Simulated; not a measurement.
# InBSe3, a composed functional: a self-consistent calculation at fixed positions

Program: an electronic-structure code (development build), plane waves with its own PAW datasets. The cell is a known structure type with other elements put in, at an estimated volume. It was generated, and needn't be a real material.

## Input

Lengths are in Å, energies in eV and positions fractional. Keys for the starting density, mixing and convergence are left out.

```yaml
crystal:
  lattice:
    - [3.235731, 5.604448, 0.0]
    - [-3.235731, 5.604448, 0.0]
    - [0.0, 0.0, 6.525688]
  atoms:
    - { symbol: In, position: [0.3333, 0.3334, 0.4999] }
    - { symbol: B, position: [0.0, 0.0, 0.3382] }
    - { symbol: Se, position: [0.0, 0.6601, 0.23403] }
    - { symbol: Se, position: [0.3399, 0.0, 0.23403] }
    - { symbol: Se, position: [0.6601, 0.3399, 0.23403] }
kpoints:
  mp_grid: { grid: [2, 2, 2], shift: [0, 0, 0] }
magnetization:
  spin_polarized: false
scf:
  occupations: { method: fermi_dirac, width: 0.0982 }
hamiltonian:
  pseudopotentials: { kind: paw }
  xc:
    exchange: pbe
    correlation: pbe
    exx: { coeff: 0.133, omega: 0.209 }
basis:
  ecutwfc: 420
```

## Result

The hybrid ran on the mesh above. Its free energy and density were then corrected to a 3×3×3 mesh, by adding the change that a PBE run showed between the two meshes.

- Free energy: -22162.2583 eV per cell, -4432.4517 eV per atom (its zero depends on the PAW datasets)
- Valence electrons: 64
- k-points at the start of the run: 8
- Spin: not polarised

Electrons near each atom are the smooth valence density's integral over a sphere (radii in Å: In 1.40, B 1.15, Se 1.40). The spheres may overlap, only waves up to 11 Å⁻¹ are summed, and the values aren't ionic charges.

| Atom | Electrons |
|---|---|
| In 1 | 11.28 |
| B 2 | 2.20 |
| Se 3 | 14.79 |
| Se 4 | 14.79 |
| Se 5 | 14.79 |

Long-wave Fourier components of the smooth valence density, as its integral over the cell times exp(-iG·r), in electrons:

| h k l | d, Å | Re | Im |
|---|---|---|---|
| 0 0 1 | 6.526 | -8.09 | -45.7 |
| 0 1 0 | 5.604 | -4.12 | -9.22 |
| 1 0 0 | 5.604 | -4.11 | -9.22 |
| 1 1 0 | 5.604 | -4.11 | 9.22 |
| 0 1 1 | 4.252 | 3.73 | 7.52 |
| 0 1 -1 | 4.252 | 3.80 | 8.84 |
| 1 0 1 | 4.252 | 3.72 | 7.53 |
| 1 0 -1 | 4.252 | 3.79 | 8.84 |
| 1 1 1 | 4.252 | 3.79 | -8.84 |
| 1 1 -1 | 4.252 | 3.72 | -7.53 |
| 0 0 2 | 3.263 | -26.1 | -5.30 |
| 1 -1 0 | 3.236 | -7.64 | -29.5 |
| 1 2 0 | 3.236 | -7.64 | -29.5 |
| 2 1 0 | 3.236 | -7.64 | 29.5 |

This state isn't known to be the ground state.
